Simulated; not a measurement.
# Cu2H2, HSE06: a self-consistent calculation at fixed positions

Program: an electronic-structure code (development build), plane waves with its own PAW datasets. The cell matches entry 9008866 of the Crystallography Open Database, at 1.016 times its volume per atom.

## Input

Lengths are in Å, energies in eV and positions fractional. Keys for the starting density, mixing and convergence are left out.

```yaml
crystal:
  lattice:
    - [1.454334, 2.518979, 0.0]
    - [-1.454334, 2.518979, 0.0]
    - [0.0, 0.0, 4.638988]
  atoms:
    - { symbol: Cu, position: [0.33333, 0.33334, 0.0], spin: 1.0 }
    - { symbol: Cu, position: [0.66666, 0.66667, 0.5], spin: 1.0 }
    - { symbol: H, position: [0.33333, 0.33334, 0.385], spin: 0.0 }
    - { symbol: H, position: [0.66666, 0.66667, 0.885], spin: 0.0 }
kpoints:
  mp_grid: { grid: [4, 4, 2], shift: [0, 0, 0] }
magnetization:
  spin_polarized: true
scf:
  occupations: { method: gaussian, width: 0.1577 }
hamiltonian:
  pseudopotentials: { kind: paw }
  xc: hse06
basis:
  ecutwfc: 420
```

## Result

The hybrid ran on the mesh above. Its free energy and density were then corrected to a 7×7×4 mesh, by adding the change that a PBE run showed between the two meshes.

- Free energy: -13279.9351 eV per cell, -3319.9838 eV per atom (its zero depends on the PAW datasets)
- Valence electrons: 40
- k-points at the start of the run: 8
- Spin: collinear, with every site's spin moment under 0.01 μB

Electrons near each atom are the smooth valence density's integral over a sphere (radii in Å: Cu 1.40, H 0.66). The spheres may overlap, only waves up to 11 Å⁻¹ are summed, and the values aren't ionic charges.

| Atom | Electrons |
|---|---|
| Cu 1 | 18.58 |
| Cu 2 | 18.58 |
| H 3 | 0.72 |
| H 4 | 0.72 |

Long-wave Fourier components of the smooth valence density, as its integral over the cell times exp(-iG·r), in electrons:

| h k l | d, Å | Re | Im |
|---|---|---|---|
| 1 1 0 | 2.519 | -13.9 | 0.00 |
| 0 1 0 | 2.519 | -13.9 | 0.00 |
| 1 0 0 | 2.519 | -13.9 | 0.00 |
| 0 0 2 | 2.320 | 25.6 | 1.06 |
| 0 1 1 | 2.214 | -0.58 | -20.7 |
| 0 1 -1 | 2.214 | 0.58 | -20.7 |
| 1 0 1 | 2.214 | -0.58 | -20.7 |
| 1 0 -1 | 2.214 | 0.58 | -20.7 |
| 1 1 1 | 2.214 | 0.58 | 20.7 |
| 1 1 -1 | 2.214 | -0.58 | 20.7 |
| 1 1 2 | 1.706 | -10.0 | -0.32 |
| 1 1 -2 | 1.706 | -10.0 | 0.32 |
| 0 1 2 | 1.706 | -10.0 | -0.32 |
| 0 1 -2 | 1.706 | -10.0 | 0.32 |

This state isn't known to be the ground state.
